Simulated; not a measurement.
# Mn2Se2, a composed functional: a self-consistent calculation at fixed positions

Program: an electronic-structure code (development build), plane waves with its own PAW datasets. The cell is a known structure type with other elements put in, at an estimated volume. It was generated, and needn't be a real material.

## Input

Lengths are in Å, energies in eV and positions fractional. Keys for the starting density, mixing and convergence are left out.

```yaml
crystal:
  lattice:
    - [1.973894, 3.418882, 0.0]
    - [-1.973894, 3.418882, 0.0]
    - [0.0, 0.0, 6.43731]
  atoms:
    - { symbol: Mn, position: [0.33333, 0.33334, 0.0] }
    - { symbol: Mn, position: [0.66666, 0.66667, 0.5] }
    - { symbol: Se, position: [0.33333, 0.33334, 0.37679] }
    - { symbol: Se, position: [0.66666, 0.66667, 0.87679] }
kpoints:
  mp_grid: { grid: [5, 5, 3], shift: [0.0, 0.0, 0.5] }
magnetization:
  spin_polarized: false
scf:
  occupations: { method: gaussian, width: 0.067 }
  lower_state_search: "off"
hamiltonian:
  pseudopotentials: { kind: paw }
  xc: { exchange: slater, correlation: none }
basis:
  ecutwfc: 420
```

## Result

- Free energy: -18164.4607 eV per cell, -4541.1152 eV per atom (its zero depends on the PAW datasets)
- Energy extrapolated to zero smearing: -18164.4493 eV per cell
- Valence electrons: 62
- k-points at the start of the run: 10
- Spin: not polarised

Electrons near each atom are the smooth valence density's integral over a sphere (radii in Å: Mn 1.40, Se 1.40). The spheres may overlap, only waves up to 11 Å⁻¹ are summed, and the values aren't ionic charges.

| Atom | Electrons |
|---|---|
| Mn 1 | 14.46 |
| Mn 2 | 14.46 |
| Se 3 | 15.13 |
| Se 4 | 15.13 |

Long-wave Fourier components of the smooth valence density, as its integral over the cell times exp(-iG·r), in electrons:

| h k l | d, Å | Re | Im |
|---|---|---|---|
| 1 1 0 | 3.419 | -22.8 | 0.00 |
| 0 1 0 | 3.419 | -22.8 | 0.00 |
| 1 0 0 | 3.419 | -22.8 | 0.00 |
| 0 0 2 | 3.219 | 22.1 | 22.6 |
| 1 1 1 | 3.019 | 13.2 | 4.54 |
| 1 1 -1 | 3.019 | -13.2 | 4.54 |
| 0 1 1 | 3.019 | -13.2 | -4.54 |
| 0 1 -1 | 3.019 | 13.2 | -4.54 |
| 1 0 1 | 3.019 | -13.2 | -4.54 |
| 1 0 -1 | 3.019 | 13.2 | -4.54 |
| 1 1 2 | 2.344 | -8.91 | -8.97 |
| 1 1 -2 | 2.344 | -8.91 | 8.97 |
| 0 1 2 | 2.344 | -8.91 | -8.97 |
| 0 1 -2 | 2.344 | -8.91 | 8.97 |

This state isn't known to be the ground state.
